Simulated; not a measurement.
# Mn2Ti4, HSE06: a self-consistent calculation at fixed positions

Program: an electronic-structure code (development build), plane waves with its own PAW datasets. The cell is a known structure type with other elements put in, at an estimated volume. It was generated, and needn't be a real material.

## Input

Lengths are in Å, energies in eV and positions fractional. Keys for the starting density, mixing and convergence are left out.

```yaml
crystal:
  lattice:
    - [0.0, 3.64099884, 3.64099884]
    - [3.64099884, 0.0, 3.64099884]
    - [3.64099884, 3.64099884, 0.0]
  atoms:
    - { symbol: Mn, position: [0.0, 0.0, 0.0], spin: 4.5 }
    - { symbol: Mn, position: [0.25, 0.25, 0.25], spin: 4.5 }
    - { symbol: Ti, position: [0.625, 0.625, 0.625], spin: 1.0 }
    - { symbol: Ti, position: [0.125, 0.625, 0.625], spin: 1.0 }
    - { symbol: Ti, position: [0.625, 0.625, 0.125], spin: 1.0 }
    - { symbol: Ti, position: [0.625, 0.125, 0.625], spin: 1.0 }
kpoints:
  mp_grid: { grid: [3, 3, 3], shift: [0, 0, 0] }
magnetization:
  spin_polarized: true
scf:
  occupations: { method: fermi_dirac }
hamiltonian:
  pseudopotentials: { kind: paw }
  xc: hse06
basis:
  ecutwfc: 420
```

## Result

The hybrid ran on the mesh above. Its free energy and density were then corrected to a 4×4×4 mesh, by adding the change that a PBE run showed between the two meshes.

- Free energy: -17790.1315 eV per cell, -2965.0219 eV per atom (its zero depends on the PAW datasets)
- Valence electrons: 78
- k-points at the start of the run: 4
- Spin: collinear
- Total spin moment of the cell: about 1.9 μB

Electrons near each atom are the smooth valence density's integral over a sphere (radii in Å: Mn 1.40, Ti 1.40). The spheres may overlap, only waves up to 11 Å⁻¹ are summed, and the values aren't ionic charges. The spin moments are the program's own, from other spheres that don't overlap.

| Atom | Electrons | Spin moment, μB |
|---|---|---|
| Mn 1 | 14.08 | 4.12 |
| Mn 2 | 14.08 | 4.12 |
| Ti 3 | 11.23 | -1.17 |
| Ti 4 | 11.23 | -1.17 |
| Ti 5 | 11.23 | -1.17 |
| Ti 6 | 11.23 | -1.17 |

Long-wave Fourier components of the smooth valence density, as its integral over the cell times exp(-iG·r), in electrons:

| h k l | d, Å | Re | Im |
|---|---|---|---|
| 0 1 0 | 4.204 | -0.66 | 0.66 |
| 1 0 0 | 4.204 | -0.66 | 0.66 |
| 0 0 1 | 4.204 | -0.66 | 0.66 |
| 1 1 1 | 4.204 | -0.66 | -0.66 |
| 1 -1 0 | 2.575 | 18.7 | 0.00 |
| 0 1 -1 | 2.575 | 18.7 | 0.00 |
| 1 0 -1 | 2.575 | 18.7 | 0.00 |
| 1 2 1 | 2.575 | 18.7 | 0.00 |
| 2 1 1 | 2.575 | 18.7 | 0.00 |
| 1 1 2 | 2.575 | 18.7 | 0.00 |
| 0 2 1 | 2.196 | 15.7 | 15.7 |
| 1 2 0 | 2.196 | 15.7 | 15.7 |
| 1 -1 1 | 2.196 | 15.7 | -15.7 |
| 1 -1 -1 | 2.196 | 15.7 | 15.7 |

This state isn't known to be the ground state.
